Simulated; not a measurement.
# P2ZrH2Cu6, a composed functional: a self-consistent calculation at fixed positions

Program: an electronic-structure code (development build), plane waves with its own PAW datasets. The cell is a known structure type with other elements put in, at an estimated volume. It was generated, and needn't be a real material.

## Input

Lengths are in Å, energies in eV and positions fractional. Keys for the starting density, mixing and convergence are left out.

```yaml
crystal:
  lattice:
    - [5.825432, 0.0, 0.0]
    - [-2.912716, 5.044976, 0.0]
    - [0.0, 0.0, 5.998539]
  atoms:
    - { symbol: P, position: [0.3333, 0.6667, 0.298] }
    - { symbol: P, position: [0.6667, 0.3333, 0.702] }
    - { symbol: Zr, position: [0.0, 0.0, 0.0] }
    - { symbol: H, position: [0.3333, 0.6667, 0.554] }
    - { symbol: H, position: [0.6667, 0.3333, 0.446] }
    - { symbol: Cu, position: [0.18, 0.82, 0.214] }
    - { symbol: Cu, position: [0.18, 0.36, 0.214] }
    - { symbol: Cu, position: [0.64, 0.82, 0.214] }
    - { symbol: Cu, position: [0.82, 0.18, 0.786] }
    - { symbol: Cu, position: [0.82, 0.64, 0.786] }
    - { symbol: Cu, position: [0.36, 0.18, 0.786] }
kpoints:
  mp_grid: { grid: [4, 4, 3], shift: [0.0, 0.0, 0.5] }
magnetization:
  spin_polarized: false
scf:
  occupations: { method: fermi_dirac, width: 0.0324 }
  lower_state_search: "off"
hamiltonian:
  pseudopotentials: { kind: paw }
  xc:
    exchange: { pbe: { weight: 1.0, kappa: 0.965, mu: 0.2642 } }
    correlation: pbesol
basis:
  ecutwfc: 420
```

## Result

- Free energy: -45659.1302 eV per cell, -4150.8300 eV per atom (its zero depends on the PAW datasets)
- Energy extrapolated to zero smearing: -45659.1085 eV per cell
- Valence electrons: 138
- k-points at the start of the run: 17
- Spin: not polarised

Electrons near each atom are the smooth valence density's integral over a sphere (radii in Å: P 1.39, Zr 1.40, H 0.66, Cu 1.40). The spheres may overlap, only waves up to 11 Å⁻¹ are summed, and the values aren't ionic charges.

| Atom | Electrons |
|---|---|
| P 1 | 12.83 |
| P 2 | 12.83 |
| Zr 3 | 11.28 |
| H 4 | 0.64 |
| H 5 | 0.64 |
| Cu 6 | 19.61 |
| Cu 7 | 19.61 |
| Cu 8 | 19.61 |
| Cu 9 | 19.61 |
| Cu 10 | 19.61 |
| Cu 11 | 19.61 |

Long-wave Fourier components of the smooth valence density, as its integral over the cell times exp(-iG·r), in electrons:

| h k l | d, Å | Re | Im |
|---|---|---|---|
| 0 0 1 | 5.998 | 29.5 | 0.00 |
| 1 0 0 | 5.045 | 12.0 | 0.00 |
| 0 1 0 | 5.045 | 12.0 | 0.00 |
| 1 -1 0 | 5.045 | 12.0 | 0.00 |
| 0 1 1 | 3.861 | 47.3 | 0.00 |
| 0 1 -1 | 3.861 | -25.8 | 0.00 |
| 1 0 1 | 3.861 | -25.8 | 0.00 |
| 1 0 -1 | 3.861 | 47.3 | 0.00 |
| 1 -1 1 | 3.861 | 47.3 | 0.00 |
| 1 -1 -1 | 3.861 | -25.8 | 0.00 |
| 0 0 2 | 2.999 | -74.6 | 0.00 |
| 1 1 0 | 2.913 | -16.2 | 0.00 |
| 1 -2 0 | 2.913 | -16.2 | 0.00 |
| 2 -1 0 | 2.913 | -16.2 | 0.00 |

This state isn't known to be the ground state.
